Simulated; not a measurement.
# Ba2F4C, r2SCAN: a self-consistent calculation at fixed positions

Program: an electronic-structure code (development build), plane waves with its own PAW datasets. The cell is a crystal's, with a point defect. It was generated, and needn't be a real material.

## Input

Lengths are in Å, energies in eV and positions fractional. Keys for the starting density, mixing and convergence are left out.

```yaml
crystal:
  lattice:
    - [-3.131193, -0.070603, 3.137769]
    - [3.164188, -0.067236, 3.170764]
    - [0.003366, 6.157653, -0.137839]
  atoms:
    - { symbol: Ba, position: [0.967095, 0.972807, 0.988735] }
    - { symbol: Ba, position: [0.473576, 0.569028, 0.522309] }
    - { symbol: F, position: [0.059214, 0.542879, 0.248297] }
    - { symbol: F, position: [0.482941, 0.05035, 0.718884] }
    - { symbol: F, position: [0.031943, 0.492311, 0.738945] }
    - { symbol: F, position: [0.517451, 0.011929, 0.249229] }
    - { symbol: C, position: [0.401814, 0.577732, 0.986482] }
kpoints:
  mp_grid: { grid: [4, 4, 3], shift: [0.5, 0.5, 0.5] }
magnetization:
  spin_polarized: false
scf:
  occupations: { method: fermi_dirac }
  lower_state_search: "off"
hamiltonian:
  pseudopotentials: { kind: paw }
  xc: r2scan
basis:
  ecutwfc: 500
```

## Result

- Free energy: -15423.3371 eV per cell, -2203.3339 eV per atom (its zero depends on the PAW datasets)
- Energy extrapolated to zero smearing: -15423.2512 eV per cell
- Valence electrons: 52
- k-points at the start of the run: 24
- Spin: not polarised

Electrons near each atom are the smooth valence density's integral over a sphere (radii in Å: Ba 1.40, F 0.96, C 1.06). The spheres may overlap, only waves up to 11 Å⁻¹ are summed, and the values aren't ionic charges.

| Atom | Electrons |
|---|---|
| Ba 1 | 7.40 |
| Ba 2 | 7.42 |
| F 3 | 6.70 |
| F 4 | 6.74 |
| F 5 | 6.72 |
| F 6 | 6.70 |
| C 7 | 3.05 |

Long-wave Fourier components of the smooth valence density, as its integral over the cell times exp(-iG·r), in electrons:

| h k l | d, Å | Re | Im |
|---|---|---|---|
| 0 0 1 | 6.153 | 1.90 | 1.68 |
| 0 1 0 | 4.478 | -2.21 | 3.74 |
| 1 0 0 | 4.431 | -3.19 | -5.07 |
| 0 1 -1 | 3.674 | 3.09 | 1.49 |
| 1 0 -1 | 3.652 | 7.33 | 0.54 |
| 0 1 1 | 3.569 | 8.43 | -0.54 |
| 1 0 1 | 3.542 | 7.97 | 0.24 |
| 1 1 0 | 3.152 | -11.9 | 7.13 |
| 1 -1 0 | 3.148 | -14.3 | 3.97 |
| 0 0 2 | 3.077 | -12.6 | -3.16 |
| 1 1 -1 | 2.857 | 1.01 | 2.03 |
| 1 -1 -1 | 2.804 | 1.43 | -0.91 |
| 1 -1 1 | 2.801 | 3.73 | 1.67 |
| 1 1 1 | 2.756 | 5.64 | 1.78 |

This state isn't known to be the ground state.
